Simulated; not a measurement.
# Tm2KSe6, r2SCAN +U: a self-consistent calculation at fixed positions

Program: an electronic-structure code (development build), plane waves with its own PAW datasets. The cell is a known structure type with other elements put in, at an estimated volume. It was generated, and needn't be a real material.

## Input

Lengths are in Å, energies in eV and positions fractional. Keys for the starting density, mixing and convergence are left out.

```yaml
crystal:
  lattice:
    - [0.0, 5.647545, 0.0]
    - [4.124137, 0.0, 0.0]
    - [2.062068, 2.823773, -11.016564]
  atoms:
    - { symbol: Tm, position: [0.32122, 0.82122, 0.35756] }
    - { symbol: Tm, position: [0.67878, 0.17878, 0.64244] }
    - { symbol: K, position: [0.0, 0.0, 0.0] }
    - { symbol: Se, position: [0.22643, 0.22643, 0.54714] }
    - { symbol: Se, position: [0.77357, 0.77357, 0.45286] }
    - { symbol: Se, position: [0.63881, 0.39568, 0.20864] }
    - { symbol: Se, position: [0.15255, 0.39568, 0.20864] }
    - { symbol: Se, position: [0.36119, 0.60432, 0.79136] }
    - { symbol: Se, position: [0.84745, 0.60432, 0.79136] }
kpoints:
  mp_grid: { grid: [4, 5, 2], shift: [0.0, 0.0, 0.5] }
magnetization:
  spin_polarized: false
scf:
  occupations: { method: fermi_dirac }
hamiltonian:
  pseudopotentials: { kind: paw }
  xc: r2scan
  hubbard:
    projectors: all-electron-ortho-atomic
    sites: [{ species: Tm, l: f, u: 4.06, j: 0.62 }]
basis:
  ecutwfc: 500
```

## Result

- Free energy: -60262.8286 eV per cell, -6695.8698 eV per atom (its zero depends on the PAW datasets)
- Energy extrapolated to zero smearing: -60262.6533 eV per cell
- Valence electrons: 151
- k-points at the start of the run: 20
- Spin: not polarised

Electrons near each atom are the smooth valence density's integral over a sphere (radii in Å: Tm 1.40, K 1.40, Se 1.40). The spheres may overlap, only waves up to 11 Å⁻¹ are summed, and the values aren't ionic charges.

| Atom | Electrons |
|---|---|
| Tm 1 | 20.71 |
| Tm 2 | 20.71 |
| K 3 | 7.80 |
| Se 4 | 14.94 |
| Se 5 | 14.94 |
| Se 6 | 14.88 |
| Se 7 | 14.88 |
| Se 8 | 14.88 |
| Se 9 | 14.88 |

Eigenvalues of the Hubbard occupation matrices (for one spin):

- Tm 1 4f: 0.25 0.99 1.00 1.00 1.00 1.00 1.00
- Tm 2 4f: 0.25 0.99 1.00 1.00 1.00 1.00 1.00

Long-wave Fourier components of the smooth valence density, as its integral over the cell times exp(-iG·r), in electrons:

| h k l | d, Å | Re | Im |
|---|---|---|---|
| 0 0 1 | 11.017 | -32.9 | 0.00 |
| 0 0 2 | 5.508 | -26.9 | 0.00 |
| 1 0 0 | 5.471 | -7.79 | 0.00 |
| 1 0 1 | 5.471 | -7.79 | 0.00 |
| 1 0 2 | 4.477 | 32.5 | 0.00 |
| 1 0 -1 | 4.477 | 32.5 | 0.00 |
| 0 1 0 | 4.054 | -14.7 | 0.00 |
| 0 1 1 | 4.054 | -14.7 | 0.00 |
| 0 0 3 | 3.672 | -12.5 | 0.00 |
| 0 1 2 | 3.596 | -19.6 | 0.00 |
| 0 1 -1 | 3.596 | -19.6 | 0.00 |
| 1 0 3 | 3.474 | -2.86 | 0.00 |
| 1 0 -2 | 3.474 | -2.86 | 0.00 |
| 1 1 1 | 3.331 | -2.28 | 0.00 |

This state isn't known to be the ground state.
